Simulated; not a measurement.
# F6KYRb2, PBE: a self-consistent calculation at fixed positions

Program: an electronic-structure code (development build), plane waves with its own PAW datasets. The cell is a known structure type with other elements put in, then strained and with its atoms displaced. It was generated, and needn't be a real material.

## Input

Lengths are in Å, energies in eV and positions fractional. Keys for the starting density, mixing and convergence are left out.

```yaml
crystal:
  lattice:
    - [-0.062653, 4.7187, 4.821061]
    - [4.599657, -0.041697, 4.800105]
    - [4.545678, 4.643766, 0.012281]
  atoms:
    - { symbol: F, position: [0.769643, 0.248353, 0.232853], spin: 0.1 }
    - { symbol: F, position: [0.225881, 0.776852, 0.23618], spin: 0.1 }
    - { symbol: F, position: [0.217106, 0.78967, 0.787393], spin: 0.1 }
    - { symbol: F, position: [0.784544, 0.233129, 0.7725], spin: 0.1 }
    - { symbol: F, position: [0.221723, 0.25302, 0.762268], spin: 0.1 }
    - { symbol: F, position: [0.764903, 0.788377, 0.236966], spin: 0.1 }
    - { symbol: K, position: [0.501124, 0.498412, 0.496484], spin: 0.1 }
    - { symbol: "Y", position: [0.009023, 0.99292, 0.99299], spin: 0.1 }
    - { symbol: Rb, position: [0.268502, 0.238955, 0.261121], spin: 0.1 }
    - { symbol: Rb, position: [0.744315, 0.762439, 0.75281], spin: 0.1 }
kpoints:
  mp_grid: { grid: [4, 4, 4], shift: [0.0, 0.0, 0.5] }
magnetization:
  spin_polarized: true
scf:
  occupations: { method: fermi_dirac, width: 0.0555 }
hamiltonian:
  pseudopotentials: { kind: paw }
  xc: pbe
basis:
  ecutwfc: 420
total_charge: 1.0
```

## Result

- Free energy: -16787.9058 eV per cell, -1678.7906 eV per atom (its zero depends on the PAW datasets)
- Energy extrapolated to zero smearing: -16787.8458 eV per cell
- Valence electrons: 79
- k-points at the start of the run: 32
- Spin: collinear
- Total spin moment of the cell: about 1.0 μB

Electrons near each atom are the smooth valence density's integral over a sphere (radii in Å: F 0.96, K 1.40, Y 1.40, Rb 1.40). The spheres may overlap, only waves up to 11 Å⁻¹ are summed, and the values aren't ionic charges. The spin moments are the program's own, from other spheres that don't overlap.

| Atom | Electrons | Spin moment, μB |
|---|---|---|
| F 1 | 6.60 | 0.25 |
| F 2 | 6.64 | 0.16 |
| F 3 | 6.76 | 0.04 |
| F 4 | 6.65 | 0.15 |
| F 5 | 6.61 | 0.21 |
| F 6 | 6.64 | 0.15 |
| K 7 | 7.89 | 0.00 |
| Y 8 | 9.38 | 0.00 |
| Rb 9 | 7.41 | 0.00 |
| Rb 10 | 7.41 | 0.00 |

Long-wave Fourier components of the smooth valence density, as its integral over the cell times exp(-iG·r), in electrons:

| h k l | d, Å | Re | Im |
|---|---|---|---|
| 1 0 0 | 5.490 | 6.33 | -0.29 |
| 0 1 0 | 5.459 | 6.91 | -0.14 |
| 1 1 1 | 5.391 | 7.41 | -0.56 |
| 0 0 1 | 5.373 | 5.37 | 0.03 |
| 1 1 0 | 4.804 | 15.3 | -0.25 |
| 1 0 1 | 4.701 | 15.5 | 2.09 |
| 0 1 1 | 4.603 | 15.5 | 1.30 |
| 2 1 1 | 3.372 | 10.6 | -0.58 |
| 0 1 -1 | 3.348 | 9.96 | 1.22 |
| 1 -1 0 | 3.331 | 10.2 | -0.80 |
| 1 0 -1 | 3.326 | 10.2 | -2.39 |
| 1 2 1 | 3.321 | 10.6 | 3.63 |
| 1 1 2 | 3.248 | 10.0 | 2.07 |
| 2 1 0 | 2.894 | 1.40 | -0.56 |

This state isn't known to be the ground state.
